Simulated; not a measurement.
# WBa2MnF6, PBE +U: a self-consistent calculation at fixed positions

Program: an electronic-structure code (development build), plane waves with its own PAW datasets. The cell is a known structure type with other elements put in, then strained and with its atoms displaced. It was generated, and needn't be a real material.

## Input

Lengths are in Å, energies in eV and positions fractional. Keys for the starting density, mixing and convergence are left out.

```yaml
crystal:
  lattice:
    - [0.015999, 3.980127, 4.105003]
    - [4.169642, -0.035644, 4.156645]
    - [4.165628, 4.027756, -0.03163]
  atoms:
    - { symbol: W, position: [0.982009, 0.012304, 0.010328], spin: 1.0 }
    - { symbol: Ba, position: [0.243116, 0.26893, 0.252611] }
    - { symbol: Ba, position: [0.747507, 0.756959, 0.734386] }
    - { symbol: Mn, position: [0.485249, 0.480975, 0.510573], spin: 4.5 }
    - { symbol: F, position: [0.770042, 0.210347, 0.250346] }
    - { symbol: F, position: [0.253482, 0.775051, 0.225534] }
    - { symbol: F, position: [0.223734, 0.775514, 0.765711] }
    - { symbol: F, position: [0.772026, 0.238914, 0.77647] }
    - { symbol: F, position: [0.223171, 0.215992, 0.792973] }
    - { symbol: F, position: [0.775457, 0.778159, 0.225815] }
kpoints:
  mp_grid: { grid: [4, 4, 4], shift: [0.0, 0.0, 0.0] }
magnetization:
  spin_polarized: true
scf:
  occupations: { method: fermi_dirac, width: 0.0969 }
hamiltonian:
  pseudopotentials: { kind: paw }
  xc: pbe
  hubbard:
    projectors: all-electron-ortho-atomic
    sites:
      - { species: Mn, l: d, u_eff: 6.29 }
      - { species: W, l: d, u_eff: 3.07 }
basis:
  ecutwfc: 420
```

## Result

- Free energy: -31026.8242 eV per cell, -3102.6824 eV per atom (its zero depends on the PAW datasets)
- Energy extrapolated to zero smearing: -31026.7745 eV per cell
- Valence electrons: 91
- k-points at the start of the run: 36
- Spin: collinear
- Total spin moment of the cell: about 7.8 μB

Electrons near each atom are the smooth valence density's integral over a sphere (radii in Å: W 1.40, Ba 1.40, Mn 1.40, F 0.96). The spheres may overlap, only waves up to 11 Å⁻¹ are summed, and the values aren't ionic charges. The spin moments are the program's own, from other spheres that don't overlap.

| Atom | Electrons | Spin moment, μB |
|---|---|---|
| W 1 | 14.39 | 0.99 |
| Ba 2 | 7.46 | 0.06 |
| Ba 3 | 7.47 | 0.06 |
| Mn 4 | 14.36 | 3.35 |
| F 5 | 6.88 | 0.10 |
| F 6 | 6.81 | 0.08 |
| F 7 | 6.78 | 0.06 |
| F 8 | 6.90 | 0.10 |
| F 9 | 6.87 | 0.09 |
| F 10 | 6.86 | 0.09 |

Long-wave Fourier components of the smooth valence density, as its integral over the cell times exp(-iG·r), in electrons:

| h k l | d, Å | Re | Im |
|---|---|---|---|
| 0 1 0 | 4.779 | 3.73 | -2.20 |
| 0 0 1 | 4.773 | 2.24 | -0.05 |
| 1 1 1 | 4.723 | 3.35 | -2.40 |
| 1 0 0 | 4.699 | 2.46 | -0.04 |
| 0 1 1 | 4.160 | 23.6 | -1.31 |
| 1 1 0 | 4.146 | 23.7 | 2.52 |
| 1 0 1 | 4.021 | 23.6 | 0.00 |
| 1 2 1 | 2.944 | 14.0 | -0.92 |
| 1 0 -1 | 2.929 | 14.0 | 0.68 |
| 0 1 -1 | 2.916 | 14.3 | 1.71 |
| 1 1 2 | 2.895 | 13.5 | 1.12 |
| 1 -1 0 | 2.887 | 13.7 | 2.22 |
| 2 1 1 | 2.857 | 13.3 | 5.97 |
| 1 2 0 | 2.511 | -3.64 | -3.54 |

This state isn't known to be the ground state.
